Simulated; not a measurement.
# CeSi2Cr2C, r2SCAN: a self-consistent calculation at fixed positions

Program: an electronic-structure code (development build), plane waves with its own PAW datasets. The cell matches entry 1522008 of the Crystallography Open Database, at 1.006 times its volume per atom.

## Input

Lengths are in Å, energies in eV and positions fractional. Keys for the starting density, mixing and convergence are left out.

```yaml
crystal:
  lattice:
    - [4.021384, 0.0, 0.0]
    - [0.0, 4.021384, 0.0]
    - [0.0, 0.0, 5.296726]
  atoms:
    - { symbol: Ce, position: [0.0, 0.0, 0.0] }
    - { symbol: Si, position: [0.5, 0.5, 0.224] }
    - { symbol: Si, position: [0.5, 0.5, 0.776] }
    - { symbol: Cr, position: [0.0, 0.5, 0.5] }
    - { symbol: Cr, position: [0.5, 0.0, 0.5] }
    - { symbol: C, position: [0.0, 0.0, 0.5] }
kpoints:
  mp_grid: { grid: [5, 5, 4], shift: [0.0, 0.0, 0.0] }
magnetization:
  spin_polarized: false
scf:
  occupations: { method: fermi_dirac }
  lower_state_search: standard
hamiltonian:
  pseudopotentials: { kind: paw }
  xc: r2scan
basis:
  ecutwfc: 500
```

## Result

- Free energy: -14887.4311 eV per cell, -2481.2385 eV per atom (its zero depends on the PAW datasets)
- Energy extrapolated to zero smearing: -14887.3441 eV per cell
- Valence electrons: 52
- k-points at the start of the run: 18
- Spin: not polarised

Electrons near each atom are the smooth valence density's integral over a sphere (radii in Å: Ce 1.40, Si 1.40, Cr 1.40, C 1.06). The spheres may overlap, only waves up to 11 Å⁻¹ are summed, and the values aren't ionic charges.

| Atom | Electrons |
|---|---|
| Ce 1 | 9.38 |
| Si 2 | 3.70 |
| Si 3 | 3.70 |
| Cr 4 | 13.99 |
| Cr 5 | 13.99 |
| C 6 | 3.91 |

Long-wave Fourier components of the smooth valence density, as its integral over the cell times exp(-iG·r), in electrons:

| h k l | d, Å | Re | Im |
|---|---|---|---|
| 0 0 1 | 5.297 | -18.2 | 0.00 |
| 0 1 0 | 4.021 | 5.77 | 0.00 |
| 1 0 0 | 4.021 | 5.77 | 0.00 |
| 0 1 1 | 3.203 | 2.12 | 0.00 |
| 0 1 -1 | 3.203 | 2.12 | 0.00 |
| 1 0 1 | 3.203 | 2.12 | 0.00 |
| 1 0 -1 | 3.203 | 2.12 | 0.00 |
| 1 1 0 | 2.844 | -10.0 | 0.00 |
| 1 -1 0 | 2.844 | -10.0 | 0.00 |
| 0 0 2 | 2.648 | 21.3 | 0.00 |
| 1 1 1 | 2.505 | 17.7 | 0.00 |
| 1 1 -1 | 2.505 | 17.7 | 0.00 |
| 1 -1 1 | 2.505 | 17.7 | 0.00 |
| 1 -1 -1 | 2.505 | 17.7 | 0.00 |

This state isn't known to be the ground state.
